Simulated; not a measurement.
# Li2Si2H4, a composed functional: a self-consistent calculation at fixed positions

Program: an electronic-structure code (development build), plane waves with its own PAW datasets. The cell is a known structure type with other elements put in, then strained and with its atoms displaced. It was generated, and needn't be a real material.

## Input

Lengths are in Å, energies in eV and positions fractional. Keys for the starting density, mixing and convergence are left out.

```yaml
crystal:
  lattice:
    - [-0.065223, 4.404847, 0.108442]
    - [4.713392, -0.065223, 0.023173]
    - [2.306105, 2.085676, -3.515049]
  atoms:
    - { symbol: Li, position: [0.478967, 0.502959, 0.049084] }
    - { symbol: Li, position: [0.23418, 0.738384, 0.453815] }
    - { symbol: Si, position: [0.989516, 0.998415, 0.978461] }
    - { symbol: Si, position: [0.745075, 0.236351, 0.489906] }
    - { symbol: H, position: [0.416002, 0.297508, 0.739769] }
    - { symbol: H, position: [0.720174, 0.160685, 0.279817] }
    - { symbol: H, position: [0.873843, 0.940781, 0.782433] }
    - { symbol: H, position: [0.039803, 0.610183, 0.255428] }
kpoints:
  mp_grid: { grid: [3, 3, 3], shift: [0, 0, 0] }
magnetization:
  spin_polarized: false
scf:
  occupations: { method: fermi_dirac }
hamiltonian:
  pseudopotentials: { kind: paw }
  xc:
    exchange: pbe
    correlation: pbe
    exx: { coeff: 0.21, omega: 0.326 }
basis:
  ecutwfc: 420
```

## Result

The hybrid ran on the mesh above. Its free energy and density were then corrected to a 5×5×5 mesh, by adding the change that a PBE run showed between the two meshes.

- Free energy: -1739.3938 eV per cell, -217.4242 eV per atom (its zero depends on the PAW datasets)
- Valence electrons: 18
- k-points at the start of the run: 14
- Spin: not polarised

Electrons near each atom are the smooth valence density's integral over a sphere (radii in Å: Li 1.40, Si 1.40, H 0.66). The spheres may overlap, only waves up to 11 Å⁻¹ are summed, and the values aren't ionic charges.

| Atom | Electrons |
|---|---|
| Li 1 | 2.78 |
| Li 2 | 2.77 |
| Si 3 | 3.73 |
| Si 4 | 4.07 |
| H 5 | 0.71 |
| H 6 | 0.89 |
| H 7 | 0.84 |
| H 8 | 0.72 |

Long-wave Fourier components of the smooth valence density, as its integral over the cell times exp(-iG·r), in electrons:

| h k l | d, Å | Re | Im |
|---|---|---|---|
| 0 1 0 | 3.955 | 0.14 | -0.34 |
| 0 1 1 | 3.915 | 0.79 | 1.76 |
| 1 0 0 | 3.831 | 0.36 | 0.34 |
| 1 0 1 | 3.670 | -0.40 | 0.23 |
| 0 0 1 | 3.578 | -0.09 | -1.13 |
| 1 -1 0 | 3.263 | -0.18 | 0.14 |
| 1 1 1 | 3.170 | -0.09 | -1.21 |
| 1 -1 -1 | 2.446 | 4.05 | -1.69 |
| 1 1 0 | 2.424 | 4.40 | 2.44 |
| 1 -1 1 | 2.378 | 4.22 | 2.28 |
| 0 2 1 | 2.356 | 2.09 | 0.58 |
| 1 1 2 | 2.325 | 2.63 | -1.01 |
| 2 0 1 | 2.200 | 1.97 | 1.27 |
| 1 0 -1 | 2.140 | -1.12 | 1.12 |

This state isn't known to be the ground state.
